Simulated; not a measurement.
# RbZn4As3P, PBE: a self-consistent calculation at fixed positions

Program: an electronic-structure code (development build), plane waves with its own PAW datasets. The cell is a crystal's, with a point defect. It was generated, and needn't be a real material.

## Input

Lengths are in Å, energies in eV and positions fractional. Keys for the starting density, mixing and convergence are left out.

```yaml
crystal:
  lattice:
    - [4.414371, 0.061468, 0.042954]
    - [0.061468, 4.477423, 0.104121]
    - [0.106627, 0.258469, 10.994729]
  atoms:
    - { symbol: Rb, position: [0.020898, 0.00916, 0.500815] }
    - { symbol: Zn, position: [0.9743, 0.465199, 0.160349] }
    - { symbol: Zn, position: [0.504293, 0.993743, 0.153449] }
    - { symbol: Zn, position: [0.988435, 0.486611, 0.835652] }
    - { symbol: Zn, position: [0.476745, 0.047918, 0.829771] }
    - { symbol: As, position: [0.510962, 0.484131, 0.274364] }
    - { symbol: As, position: [0.524557, 0.492806, 0.713359] }
    - { symbol: As, position: [0.0, 0.023668, 0.996559] }
    - { symbol: P, position: [0.45965, 0.510048, 0.960675] }
kpoints:
  mp_grid: { grid: [4, 4, 2], shift: [0.5, 0.5, 0.0] }
magnetization:
  spin_polarized: false
scf:
  occupations: { method: gaussian, width: 0.2058 }
  lower_state_search: "off"
hamiltonian:
  pseudopotentials: { kind: paw }
  xc: pbe
basis:
  ecutwfc: 420
```

## Result

- Free energy: -31866.9553 eV per cell, -3540.7728 eV per atom (its zero depends on the PAW datasets)
- Energy extrapolated to zero smearing: -31866.9015 eV per cell
- Valence electrons: 107
- k-points at the start of the run: 16
- Spin: not polarised

Electrons near each atom are the smooth valence density's integral over a sphere (radii in Å: Rb 1.40, Zn 1.40, As 1.40, P 1.39). The spheres may overlap, only waves up to 11 Å⁻¹ are summed, and the values aren't ionic charges.

| Atom | Electrons |
|---|---|
| Rb 1 | 7.44 |
| Zn 2 | 11.17 |
| Zn 3 | 11.09 |
| Zn 4 | 11.27 |
| Zn 5 | 11.28 |
| As 6 | 14.04 |
| As 7 | 14.07 |
| As 8 | 13.92 |
| P 9 | 4.31 |

Long-wave Fourier components of the smooth valence density, as its integral over the cell times exp(-iG·r), in electrons:

| h k l | d, Å | Re | Im |
|---|---|---|---|
| 0 0 1 | 10.984 | 29.5 | 2.06 |
| 0 0 2 | 5.492 | -20.1 | -0.84 |
| 0 1 0 | 4.473 | -9.83 | -9.36 |
| 1 0 0 | 4.412 | -9.34 | 2.32 |
| 0 1 1 | 4.211 | 8.95 | -4.09 |
| 1 0 1 | 4.121 | 9.44 | -0.14 |
| 0 1 -1 | 4.077 | 6.75 | -3.27 |
| 1 0 -1 | 4.069 | 6.68 | 0.46 |
| 0 0 3 | 3.661 | -16.3 | 0.34 |
| 0 1 2 | 3.550 | 36.2 | 1.97 |
| 1 0 2 | 3.471 | 36.7 | -2.01 |
| 1 0 -2 | 3.409 | 30.7 | -5.33 |
| 0 1 -2 | 3.392 | 32.2 | 2.47 |
| 1 1 0 | 3.184 | 3.56 | -6.20 |

This state isn't known to be the ground state.
